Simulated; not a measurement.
# Lu4Ba3O9, BLYP: a self-consistent calculation at fixed positions

Program: an electronic-structure code (development build), plane waves with its own PAW datasets. The cell is disordered. It was generated, and needn't be a real material.

## Input

Lengths are in Å, energies in eV and positions fractional. Keys for the starting density, mixing and convergence are left out.

```yaml
crystal:
  lattice:
    - [5.985213, 1.096, -0.467746]
    - [-0.316487, 6.654832, 0.760939]
    - [-0.348095, 1.788116, 7.498408]
  atoms:
    - { symbol: Lu, position: [0.851718, 0.523374, 0.098208] }
    - { symbol: Ba, position: [0.828009, 0.440514, 0.549625] }
    - { symbol: Lu, position: [0.332441, 0.921949, 0.090747] }
    - { symbol: Ba, position: [0.359321, 0.419544, 0.053261] }
    - { symbol: Lu, position: [0.789414, 0.023724, 0.923142] }
    - { symbol: Lu, position: [0.990612, 0.867774, 0.578831] }
    - { symbol: Ba, position: [0.39768, 0.150149, 0.558644] }
    - { symbol: O, position: [0.731963, 0.166771, 0.162533] }
    - { symbol: O, position: [0.827516, 0.202052, 0.353354] }
    - { symbol: O, position: [0.707749, 0.769649, 0.241231] }
    - { symbol: O, position: [0.609981, 0.972283, 0.313037] }
    - { symbol: O, position: [0.033985, 0.053513, 0.252381] }
    - { symbol: O, position: [0.360117, 0.763546, 0.768978] }
    - { symbol: O, position: [0.113397, 0.791848, 0.896857] }
    - { symbol: O, position: [0.642333, 0.764462, 0.801685] }
    - { symbol: O, position: [0.007771, 0.305519, 0.923522] }
kpoints:
  mp_grid: { grid: [3, 3, 3], shift: [0.0, 0.0, 0.5] }
magnetization:
  spin_polarized: false
scf:
  occupations: { method: fermi_dirac }
  lower_state_search: "off"
hamiltonian:
  pseudopotentials: { kind: paw }
  xc: blyp
basis:
  ecutwfc: 420
```

## Result

- Free energy: -82045.4345 eV per cell, -5127.8397 eV per atom (its zero depends on the PAW datasets)
- Energy extrapolated to zero smearing: -82045.2496 eV per cell
- Valence electrons: 184
- k-points at the start of the run: 14
- Spin: not polarised

Electrons near each atom are the smooth valence density's integral over a sphere (radii in Å: Lu 1.40, Ba 1.40, O 0.95). The spheres may overlap, only waves up to 11 Å⁻¹ are summed, and the values aren't ionic charges.

| Atom | Electrons |
|---|---|
| Lu 1 | 22.87 |
| Ba 2 | 7.50 |
| Lu 3 | 22.81 |
| Ba 4 | 7.53 |
| Lu 5 | 22.91 |
| Lu 6 | 22.84 |
| Ba 7 | 7.46 |
| O 8 | 5.59 |
| O 9 | 5.61 |
| O 10 | 5.59 |
| O 11 | 5.52 |
| O 12 | 5.52 |
| O 13 | 5.53 |
| O 14 | 5.63 |
| O 15 | 5.54 |
| O 16 | 5.57 |

Long-wave Fourier components of the smooth valence density, as its integral over the cell times exp(-iG·r), in electrons:

| h k l | d, Å | Re | Im |
|---|---|---|---|
| 0 0 1 | 7.191 | 40.5 | -10.3 |
| 0 1 0 | 6.220 | 42.4 | 20.4 |
| 1 0 0 | 6.006 | 27.5 | 32.2 |
| 0 1 1 | 5.843 | -13.1 | 8.49 |
| 1 0 -1 | 4.931 | -13.9 | -2.31 |
| 1 1 0 | 4.713 | 6.27 | -5.82 |
| 1 0 1 | 4.344 | -2.10 | 13.2 |
| 1 1 1 | 4.288 | -33.7 | -4.66 |
| 1 -1 -1 | 4.095 | -15.3 | -0.19 |
| 0 1 -1 | 4.046 | 11.2 | -5.36 |
| 1 -1 0 | 4.012 | -15.1 | -10.0 |
| 0 1 2 | 3.742 | 18.0 | 7.27 |
| 1 1 -1 | 3.668 | 14.7 | -32.4 |
| 0 0 2 | 3.595 | 24.7 | -27.1 |

This state isn't known to be the ground state.
